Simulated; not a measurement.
# Lu2Br2O4H4, r2SCAN: a self-consistent calculation at fixed positions

Program: an electronic-structure code (development build), plane waves with its own PAW datasets. The cell is a known structure type with other elements put in, then strained and with its atoms displaced. It was generated, and needn't be a real material.

## Input

Lengths are in Å, energies in eV and positions fractional. Keys for the starting density, mixing and convergence are left out.

```yaml
crystal:
  lattice:
    - [6.273945, -0.044027, -0.105472]
    - [-0.025914, 3.680475, -0.063178]
    - [-2.181258, -0.094473, 6.481561]
  atoms:
    - { symbol: Lu, position: [0.285179, 0.250448, 0.11779] }
    - { symbol: Lu, position: [0.713965, 0.754729, 0.888308] }
    - { symbol: Br, position: [0.235288, 0.750849, 0.42968] }
    - { symbol: Br, position: [0.762246, 0.248264, 0.572368] }
    - { symbol: O, position: [0.096522, 0.746607, 0.909899] }
    - { symbol: O, position: [0.894257, 0.250012, 0.088565] }
    - { symbol: H, position: [0.120556, 0.751523, 0.779466] }
    - { symbol: H, position: [0.875406, 0.2465, 0.229087] }
    - { symbol: O, position: [0.558942, 0.746475, 0.166299] }
    - { symbol: O, position: [0.450844, 0.255638, 0.836467] }
    - { symbol: H, position: [0.66238, 0.74755, 0.301678] }
    - { symbol: H, position: [0.336131, 0.245358, 0.698699] }
kpoints:
  mp_grid: { grid: [3, 5, 3], shift: [0.0, 0.0, 0.5] }
magnetization:
  spin_polarized: false
scf:
  occupations: { method: gaussian, width: 0.073 }
  lower_state_search: "off"
hamiltonian:
  pseudopotentials: { kind: paw }
  xc: r2scan
basis:
  ecutwfc: 500
```

## Result

- Free energy: -37426.0246 eV per cell, -3118.8354 eV per atom (its zero depends on the PAW datasets)
- Energy extrapolated to zero smearing: -37426.0246 eV per cell
- Valence electrons: 92
- k-points at the start of the run: 23
- Spin: not polarised

Electrons near each atom are the smooth valence density's integral over a sphere (radii in Å: Lu 1.40, Br 1.40, O 0.95, H 0.66). The spheres may overlap, only waves up to 11 Å⁻¹ are summed, and the values aren't ionic charges.

| Atom | Electrons |
|---|---|
| Lu 1 | 22.70 |
| Lu 2 | 22.75 |
| Br 3 | 6.19 |
| Br 4 | 6.19 |
| O 5 | 5.92 |
| O 6 | 5.88 |
| H 7 | 1.09 |
| H 8 | 0.95 |
| O 9 | 5.91 |
| O 10 | 5.87 |
| H 11 | 1.14 |
| H 12 | 1.04 |

Long-wave Fourier components of the smooth valence density, as its integral over the cell times exp(-iG·r), in electrons:

| h k l | d, Å | Re | Im |
|---|---|---|---|
| 0 0 1 | 6.441 | 38.4 | -0.58 |
| 1 0 0 | 5.911 | -10.1 | 0.61 |
| 1 0 -1 | 5.337 | 18.0 | 0.75 |
| 1 0 1 | 3.771 | -24.9 | 0.92 |
| 0 1 0 | 3.679 | 0.19 | 0.01 |
| 1 0 -2 | 3.337 | 28.7 | 1.17 |
| 0 1 -1 | 3.243 | 17.6 | 0.08 |
| 0 0 2 | 3.221 | 6.37 | -0.05 |
| 1 -1 0 | 3.158 | 25.9 | 0.42 |
| 0 1 1 | 3.148 | -17.3 | 0.66 |
| 2 0 -1 | 3.111 | -21.4 | -1.34 |
| 1 1 0 | 3.089 | -25.6 | 0.84 |
| 1 1 -1 | 3.038 | -19.4 | -0.08 |
| 1 -1 -1 | 3.020 | 20.1 | 1.18 |

This state isn't known to be the ground state.
